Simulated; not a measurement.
# ZrCaSi2Au7, LDA with spin-orbit coupling: a self-consistent calculation at fixed positions

Program: an electronic-structure code (development build), plane waves with its own PAW datasets. The cell is a known structure type with other elements put in, at an estimated volume. It was generated, and needn't be a real material.

## Input

Lengths are in Å, energies in eV and positions fractional. Keys for the starting density, mixing and convergence are left out.

```yaml
crystal:
  lattice:
    - [4.018558, 5.078327, 0.0]
    - [4.018558, -5.078327, 0.0]
    - [1.113678, 0.0, -5.382475]
  atoms:
    - { symbol: Zr, position: [0.314, 0.686, 0.5] }
    - { symbol: Ca, position: [0.7063, 0.2937, 0.5] }
    - { symbol: Si, position: [0.2043, 0.2203, 0.0813] }
    - { symbol: Si, position: [0.7797, 0.7957, 0.9187] }
    - { symbol: Au, position: [0.9387, 0.0613, 0.0] }
    - { symbol: Au, position: [0.3734, 0.3734, 0.7804] }
    - { symbol: Au, position: [0.6266, 0.6266, 0.2196] }
    - { symbol: Au, position: [0.3434, 0.0336, 0.2595] }
    - { symbol: Au, position: [0.9664, 0.6566, 0.7405] }
    - { symbol: Au, position: [0.1179, 0.4101, 0.2897] }
    - { symbol: Au, position: [0.5899, 0.8821, 0.7103] }
kpoints:
  mp_grid: { grid: [3, 3, 4], shift: [0.5, 0.5, 0.5] }
magnetization:
  noncollinear: true
  spin_orbit: true
scf:
  occupations: { method: fermi_dirac, width: 0.0371 }
hamiltonian:
  pseudopotentials: { kind: paw_fr }
  xc: lda
basis:
  ecutwfc: 420
```

## Result

- Free energy: -97355.1956 eV per cell, -8850.4723 eV per atom (its zero depends on the PAW datasets)
- Energy extrapolated to zero smearing: -97355.1849 eV per cell
- Valence electrons: 163
- k-points at the start of the run: 12
- Spin: spinor wavefunctions, with every site's spin moment under 0.01 μB

Electrons near each atom are the smooth valence density's integral over a sphere (radii in Å: Zr 1.40, Ca 1.40, Si 1.40, Au 1.40). The spheres may overlap, only waves up to 11 Å⁻¹ are summed, and the values aren't ionic charges.

| Atom | Electrons |
|---|---|
| Zr 1 | 10.93 |
| Ca 2 | 8.76 |
| Si 3 | 8.71 |
| Si 4 | 8.71 |
| Au 5 | 18.61 |
| Au 6 | 18.40 |
| Au 7 | 18.40 |
| Au 8 | 18.35 |
| Au 9 | 18.35 |
| Au 10 | 18.42 |
| Au 11 | 18.42 |

Long-wave Fourier components of the smooth valence density, as its integral over the cell times exp(-iG·r), in electrons:

| h k l | d, Å | Re | Im |
|---|---|---|---|
| 0 1 0 | 6.221 | -7.34 | 7.50 |
| 1 0 0 | 6.221 | -7.34 | -7.50 |
| 0 0 1 | 5.383 | -0.22 | 0.00 |
| 1 -1 0 | 5.078 | 15.4 | 15.1 |
| 0 1 1 | 4.437 | 1.79 | -7.24 |
| 1 0 1 | 4.437 | 1.79 | 7.24 |
| 1 1 0 | 3.935 | -23.6 | 0.00 |
| 0 1 -1 | 3.782 | 27.5 | -6.85 |
| 1 0 -1 | 3.782 | 27.5 | 6.85 |
| 1 -1 1 | 3.694 | 31.0 | 2.94 |
| 1 -1 -1 | 3.694 | 31.0 | 2.94 |
| 1 1 1 | 3.536 | -35.9 | 0.00 |
| 0 2 0 | 3.111 | 9.26 | -2.72 |
| 2 0 0 | 3.111 | 9.26 | 2.72 |

This state isn't known to be the ground state.
